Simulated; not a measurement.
# Rh2CaS2, HSE06: a self-consistent calculation at fixed positions

Program: an electronic-structure code (development build), plane waves with its own PAW datasets. The cell is a known structure type with other elements put in, at an estimated volume. It was generated, and needn't be a real material.

## Input

Lengths are in Å, energies in eV and positions fractional. Keys for the starting density, mixing and convergence are left out.

```yaml
crystal:
  lattice:
    - [1.972319, 3.416157, 0.0]
    - [-1.972319, 3.416157, 0.0]
    - [0.0, 0.0, 6.530678]
  atoms:
    - { symbol: Rh, position: [0.3333, 0.3334, 0.37649], spin: 1.0 }
    - { symbol: Rh, position: [0.6667, 0.6666, 0.62351], spin: -1.0 }
    - { symbol: Ca, position: [0.0, 0.0, 0.0] }
    - { symbol: S, position: [0.3333, 0.3334, 0.7463] }
    - { symbol: S, position: [0.6667, 0.6666, 0.2537] }
kpoints:
  mp_grid: { grid: [3, 3, 2], shift: [0, 0, 0] }
magnetization:
  spin_polarized: true
scf:
  occupations: { method: methfessel_paxton, width: 0.2441 }
hamiltonian:
  pseudopotentials: { kind: paw }
  xc: hse06
basis:
  ecutwfc: 420
```

## Result

The hybrid ran on the mesh above. Its free energy and density were then corrected to a 5×5×3 mesh, by adding the change that a PBE run showed between the two meshes.

- Free energy: -16436.2878 eV per cell, -3287.2576 eV per atom (its zero depends on the PAW datasets)
- Valence electrons: 56
- k-points at the start of the run: 8
- Spin: collinear, with every site's spin moment under 0.01 μB

Electrons near each atom are the smooth valence density's integral over a sphere (radii in Å: Rh 1.40, Ca 1.40, S 1.32). The spheres may overlap, only waves up to 11 Å⁻¹ are summed, and the values aren't ionic charges.

| Atom | Electrons |
|---|---|
| Rh 1 | 16.40 |
| Rh 2 | 16.40 |
| Ca 3 | 8.50 |
| S 4 | 5.57 |
| S 5 | 5.57 |

Long-wave Fourier components of the smooth valence density, as its integral over the cell times exp(-iG·r), in electrons:

| h k l | d, Å | Re | Im |
|---|---|---|---|
| 0 0 1 | 6.531 | -13.6 | 0.00 |
| 1 1 0 | 3.416 | -8.75 | 0.00 |
| 1 0 0 | 3.416 | -8.75 | 0.00 |
| 0 1 0 | 3.416 | -8.77 | 0.00 |
| 0 0 2 | 3.265 | 0.48 | 0.00 |
| 1 1 1 | 3.027 | 21.9 | 0.00 |
| 1 1 -1 | 3.027 | 4.71 | 0.00 |
| 1 0 1 | 3.027 | 4.71 | 0.00 |
| 1 0 -1 | 3.027 | 21.9 | 0.00 |
| 0 1 1 | 3.027 | 4.73 | 0.00 |
| 0 1 -1 | 3.027 | 21.9 | 0.00 |
| 1 0 2 | 2.361 | 20.3 | 0.00 |
| 1 0 -2 | 2.361 | -8.73 | 0.00 |
| 1 1 2 | 2.361 | -8.73 | 0.00 |

This state isn't known to be the ground state.
